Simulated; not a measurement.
# Sb2Be2Sr2, r2SCAN: a self-consistent calculation at fixed positions

Program: an electronic-structure code (development build), plane waves with its own PAW datasets. The cell is a known structure type with other elements put in, at an estimated volume. It was generated, and needn't be a real material.

## Input

Lengths are in Å, energies in eV and positions fractional. Keys for the starting density, mixing and convergence are left out.

```yaml
crystal:
  lattice:
    - [4.363505, 0.0, 0.0]
    - [-2.181753, 3.778907, 0.0]
    - [0.0, 0.0, 9.813675]
  atoms:
    - { symbol: Sb, position: [0.3333, 0.6667, 0.25] }
    - { symbol: Sb, position: [0.6666, 0.3333, 0.75] }
    - { symbol: Be, position: [0.3333, 0.6667, 0.75] }
    - { symbol: Be, position: [0.6666, 0.3333, 0.25] }
    - { symbol: Sr, position: [0.0, 0.0, 0.0] }
    - { symbol: Sr, position: [0.0, 0.0, 0.5] }
kpoints:
  mp_grid: { grid: [5, 5, 2], shift: [0.0, 0.0, 0.0] }
magnetization:
  spin_polarized: false
scf:
  occupations: { method: fermi_dirac }
  lower_state_search: "off"
hamiltonian:
  pseudopotentials: { kind: paw }
  xc: r2scan
basis:
  ecutwfc: 500
```

## Result

- Free energy: -20298.5676 eV per cell, -3383.0946 eV per atom (its zero depends on the PAW datasets)
- Energy extrapolated to zero smearing: -20298.5309 eV per cell
- Valence electrons: 54
- k-points at the start of the run: 18
- Spin: not polarised

Electrons near each atom are the smooth valence density's integral over a sphere (radii in Å: Sb 1.40, Be 1.31, Sr 1.40). The spheres may overlap, only waves up to 11 Å⁻¹ are summed, and the values aren't ionic charges.

| Atom | Electrons |
|---|---|
| Sb 1 | 13.23 |
| Sb 2 | 13.23 |
| Be 3 | 1.67 |
| Be 4 | 1.67 |
| Sr 5 | 8.01 |
| Sr 6 | 8.01 |

Long-wave Fourier components of the smooth valence density, as its integral over the cell times exp(-iG·r), in electrons:

| h k l | d, Å | Re | Im |
|---|---|---|---|
| 0 0 2 | 4.907 | -12.4 | 0.00 |
| 0 1 0 | 3.779 | 0.07 | 0.00 |
| 1 0 0 | 3.779 | 0.07 | 0.00 |
| 1 -1 0 | 3.779 | 0.07 | 0.00 |
| 0 1 1 | 3.526 | 16.1 | 0.00 |
| 0 1 -1 | 3.526 | -16.1 | 0.00 |
| 1 -1 1 | 3.526 | 16.1 | 0.01 |
| 1 -1 -1 | 3.526 | -16.1 | -0.01 |
| 1 0 1 | 3.526 | -16.1 | -0.01 |
| 1 0 -1 | 3.526 | 16.1 | 0.01 |
| 0 1 2 | 2.994 | 18.6 | 0.00 |
| 0 1 -2 | 2.994 | 18.6 | 0.00 |
| 1 -1 2 | 2.994 | 18.6 | 0.00 |
| 1 -1 -2 | 2.994 | 18.6 | 0.00 |

This state isn't known to be the ground state.
